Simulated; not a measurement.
# Ag12Er2, a composed functional: a self-consistent calculation at fixed positions

Program: an electronic-structure code (development build), plane waves with its own PAW datasets. The cell is a known structure type with other elements put in, at an estimated volume. It was generated, and needn't be a real material.

## Input

Lengths are in Å, energies in eV and positions fractional. Keys for the starting density, mixing and convergence are left out.

```yaml
crystal:
  lattice:
    - [3.859897, 3.849955, 0.0]
    - [3.859897, -3.849955, 0.0]
    - [1.613362, 0.0, -8.877753]
  atoms:
    - { symbol: Ag, position: [0.8433, 0.9599, 0.6351] }
    - { symbol: Ag, position: [0.0401, 0.1567, 0.8649] }
    - { symbol: Ag, position: [0.1567, 0.0401, 0.3649] }
    - { symbol: Ag, position: [0.9599, 0.8433, 0.1351] }
    - { symbol: Ag, position: [0.5421, 0.1649, 0.8725] }
    - { symbol: Ag, position: [0.8351, 0.4579, 0.6275] }
    - { symbol: Ag, position: [0.4579, 0.8351, 0.1275] }
    - { symbol: Ag, position: [0.1649, 0.5421, 0.3725] }
    - { symbol: Er, position: [0.3148, 0.6852, 0.75] }
    - { symbol: Er, position: [0.6852, 0.3148, 0.25] }
    - { symbol: Ag, position: [0.3821, 0.2213, 0.5814] }
    - { symbol: Ag, position: [0.7787, 0.6179, 0.9186] }
    - { symbol: Ag, position: [0.6179, 0.7787, 0.4186] }
    - { symbol: Ag, position: [0.2213, 0.3821, 0.0814] }
kpoints:
  mp_grid: { grid: [4, 4, 2], shift: [0.0, 0.0, 0.5] }
magnetization:
  spin_polarized: false
scf:
  occupations: { method: fermi_dirac }
  lower_state_search: standard
hamiltonian:
  pseudopotentials: { kind: paw }
  xc: { exchange: r2scan, correlation: pbe }
basis:
  ecutwfc: 500
```

## Result

- Free energy: -115433.9886 eV per cell, -8245.2849 eV per atom (its zero depends on the PAW datasets)
- Energy extrapolated to zero smearing: -115433.5529 eV per cell
- Valence electrons: 272
- k-points at the start of the run: 10
- Spin: not polarised

Electrons near each atom are the smooth valence density's integral over a sphere (radii in Å: Ag 1.40, Er 1.40). The spheres may overlap, only waves up to 11 Å⁻¹ are summed, and the values aren't ionic charges.

| Atom | Electrons |
|---|---|
| Ag 1 | 18.19 |
| Ag 2 | 18.19 |
| Ag 3 | 18.19 |
| Ag 4 | 18.19 |
| Ag 5 | 18.19 |
| Ag 6 | 18.19 |
| Ag 7 | 18.19 |
| Ag 8 | 18.19 |
| Er 9 | 19.90 |
| Er 10 | 19.90 |
| Ag 11 | 18.14 |
| Ag 12 | 18.14 |
| Ag 13 | 18.14 |
| Ag 14 | 18.14 |

Long-wave Fourier components of the smooth valence density, as its integral over the cell times exp(-iG·r), in electrons:

| h k l | d, Å | Re | Im |
|---|---|---|---|
| 0 1 0 | 5.407 | 1.92 | 0.00 |
| 1 0 0 | 5.407 | 1.92 | 0.00 |
| 0 1 1 | 4.904 | 9.94 | 0.00 |
| 1 0 1 | 4.904 | -9.94 | 0.00 |
| 0 0 2 | 4.439 | -12.7 | 0.00 |
| 0 1 -1 | 4.377 | -12.6 | 0.00 |
| 1 0 -1 | 4.377 | 12.6 | 0.00 |
| 1 -1 0 | 3.850 | 10.1 | 0.00 |
| 1 1 0 | 3.798 | -9.97 | 0.00 |
| 0 1 2 | 3.667 | 6.81 | 0.00 |
| 1 0 2 | 3.667 | 6.81 | 0.00 |
| 1 -1 -1 | 3.532 | -0.09 | 0.00 |
| 1 -1 1 | 3.532 | 0.09 | 0.00 |
| 1 0 -2 | 3.235 | -7.36 | 0.00 |

This state isn't known to be the ground state.
